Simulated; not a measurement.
# B2Pt6Na2, PBE: a self-consistent calculation at fixed positions

Program: an electronic-structure code (development build), plane waves with its own PAW datasets. The cell matches entry 1511249 of the Crystallography Open Database, at 1.004 times its volume per atom.

## Input

Lengths are in Å, energies in eV and positions fractional. Keys for the starting density, mixing and convergence are left out.

```yaml
crystal:
  lattice:
    - [2.776884, 4.809701, 0.0]
    - [-2.776884, 4.809701, 0.0]
    - [0.0, 0.0, 5.510715]
  atoms:
    - { symbol: B, position: [0.3333, 0.3334, 0.5] }
    - { symbol: B, position: [0.6666, 0.6667, 0.5] }
    - { symbol: Pt, position: [0.5, 0.5, 0.2422] }
    - { symbol: Pt, position: [0.5, 0.0, 0.2422] }
    - { symbol: Pt, position: [0.0, 0.5, 0.2422] }
    - { symbol: Pt, position: [0.0, 0.5, 0.7578] }
    - { symbol: Pt, position: [0.5, 0.0, 0.7578] }
    - { symbol: Pt, position: [0.5, 0.5, 0.7578] }
    - { symbol: Na, position: [0.0, 0.0, 0.0] }
    - { symbol: Na, position: [0.0, 0.0, 0.5] }
kpoints:
  mp_grid: { grid: [4, 4, 3], shift: [0.0, 0.0, 0.0] }
magnetization:
  spin_polarized: false
scf:
  occupations: { method: fermi_dirac }
  lower_state_search: "off"
hamiltonian:
  pseudopotentials: { kind: paw }
  xc: pbe
basis:
  ecutwfc: 420
```

## Result

- Free energy: -78427.4616 eV per cell, -7842.7462 eV per atom (its zero depends on the PAW datasets)
- Energy extrapolated to zero smearing: -78427.4314 eV per cell
- Valence electrons: 132
- k-points at the start of the run: 14
- Spin: not polarised

Electrons near each atom are the smooth valence density's integral over a sphere (radii in Å: B 1.15, Pt 1.40, Na 1.40). The spheres may overlap, only waves up to 11 Å⁻¹ are summed, and the values aren't ionic charges.

| Atom | Electrons |
|---|---|
| B 1 | 3.38 |
| B 2 | 3.38 |
| Pt 3 | 17.19 |
| Pt 4 | 17.19 |
| Pt 5 | 17.19 |
| Pt 6 | 17.19 |
| Pt 7 | 17.19 |
| Pt 8 | 17.19 |
| Na 9 | 8.45 |
| Na 10 | 8.41 |

Long-wave Fourier components of the smooth valence density, as its integral over the cell times exp(-iG·r), in electrons:

| h k l | d, Å | Re | Im |
|---|---|---|---|
| 0 0 1 | 5.511 | -0.16 | 0.00 |
| 0 1 0 | 4.810 | -15.8 | 0.00 |
| 1 0 0 | 4.810 | -15.8 | 0.00 |
| 1 1 0 | 4.810 | -15.8 | 0.00 |
| 0 1 1 | 3.624 | 0.54 | 0.00 |
| 0 1 -1 | 3.624 | 0.54 | 0.00 |
| 1 0 1 | 3.624 | 0.54 | 0.00 |
| 1 0 -1 | 3.624 | 0.54 | 0.00 |
| 1 1 1 | 3.624 | 0.54 | 0.00 |
| 1 1 -1 | 3.624 | 0.54 | 0.00 |
| 1 -1 0 | 2.777 | -5.12 | 0.00 |
| 1 2 0 | 2.777 | -5.12 | 0.00 |
| 2 1 0 | 2.777 | -5.12 | 0.00 |
| 0 0 2 | 2.755 | -44.2 | 0.00 |

This state isn't known to be the ground state.
